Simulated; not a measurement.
# Bi4La2Au2, r2SCAN with spin-orbit coupling: a self-consistent calculation at fixed positions

Program: an electronic-structure code (development build), plane waves with its own PAW datasets. The cell is strained, with displaced atoms. It was generated, and needn't be a real material.

## Input

Lengths are in Å, energies in eV and positions fractional. Keys for the starting density, mixing and convergence are left out.

```yaml
crystal:
  lattice:
    - [4.727952, -0.05444, 0.037365]
    - [-0.05444, 4.480898, -0.063676]
    - [0.080307, -0.136856, 10.029079]
  atoms:
    - { symbol: Bi, position: [0.199026, 0.190423, 0.844515] }
    - { symbol: Bi, position: [0.734837, 0.627969, 0.24632] }
    - { symbol: La, position: [0.681742, 0.821823, 0.76762] }
    - { symbol: La, position: [0.2441, 0.27501, 0.208071] }
    - { symbol: Bi, position: [0.752444, 0.324779, 0.474506] }
    - { symbol: Bi, position: [0.217677, 0.727575, 0.517294] }
    - { symbol: Au, position: [0.751131, 0.200838, 0.007357] }
    - { symbol: Au, position: [0.284601, 0.72543, 0.974147] }
kpoints:
  mp_grid: { grid: [4, 4, 2], shift: [0.0, 0.0, 0.0] }
magnetization:
  noncollinear: true
  spin_orbit: true
scf:
  occupations: { method: gaussian, width: 0.0148 }
hamiltonian:
  pseudopotentials: { kind: paw_fr }
  xc: r2scan
basis:
  ecutwfc: 500
```

## Result

- Free energy: -88288.7121 eV per cell, -11036.0890 eV per atom (its zero depends on the PAW datasets)
- Energy extrapolated to zero smearing: -88288.7120 eV per cell
- Valence electrons: 120
- k-points at the start of the run: 20
- Spin: spinor wavefunctions, with every site's spin moment under 0.01 μB

Electrons near each atom are the smooth valence density's integral over a sphere (radii in Å: Bi 1.40, La 1.40, Au 1.40). The spheres may overlap, only waves up to 11 Å⁻¹ are summed, and the values aren't ionic charges.

| Atom | Electrons |
|---|---|
| Bi 1 | 13.27 |
| Bi 2 | 13.21 |
| La 3 | 8.33 |
| La 4 | 8.36 |
| Bi 5 | 13.07 |
| Bi 6 | 12.98 |
| Au 7 | 18.00 |
| Au 8 | 18.09 |

Long-wave Fourier components of the smooth valence density, as its integral over the cell times exp(-iG·r), in electrons:

| h k l | d, Å | Re | Im |
|---|---|---|---|
| 0 0 1 | 10.025 | 20.1 | -0.78 |
| 0 0 2 | 5.013 | 23.7 | 12.9 |
| 1 0 0 | 4.726 | -0.94 | 0.46 |
| 0 1 0 | 4.479 | -5.98 | -1.22 |
| 1 0 1 | 4.301 | 9.33 | -5.35 |
| 1 0 -1 | 4.250 | -16.8 | -6.57 |
| 0 1 -1 | 4.132 | 11.6 | -21.1 |
| 0 1 1 | 4.048 | 9.07 | 7.01 |
| 1 0 2 | 3.466 | 6.45 | -4.13 |
| 1 0 -2 | 3.413 | -4.52 | -5.80 |
| 0 1 -2 | 3.386 | -3.20 | -4.80 |
| 0 0 3 | 3.342 | -6.47 | 12.6 |
| 0 1 2 | 3.295 | 4.37 | -0.26 |
| 1 -1 0 | 3.290 | -17.4 | 2.83 |

This state isn't known to be the ground state.
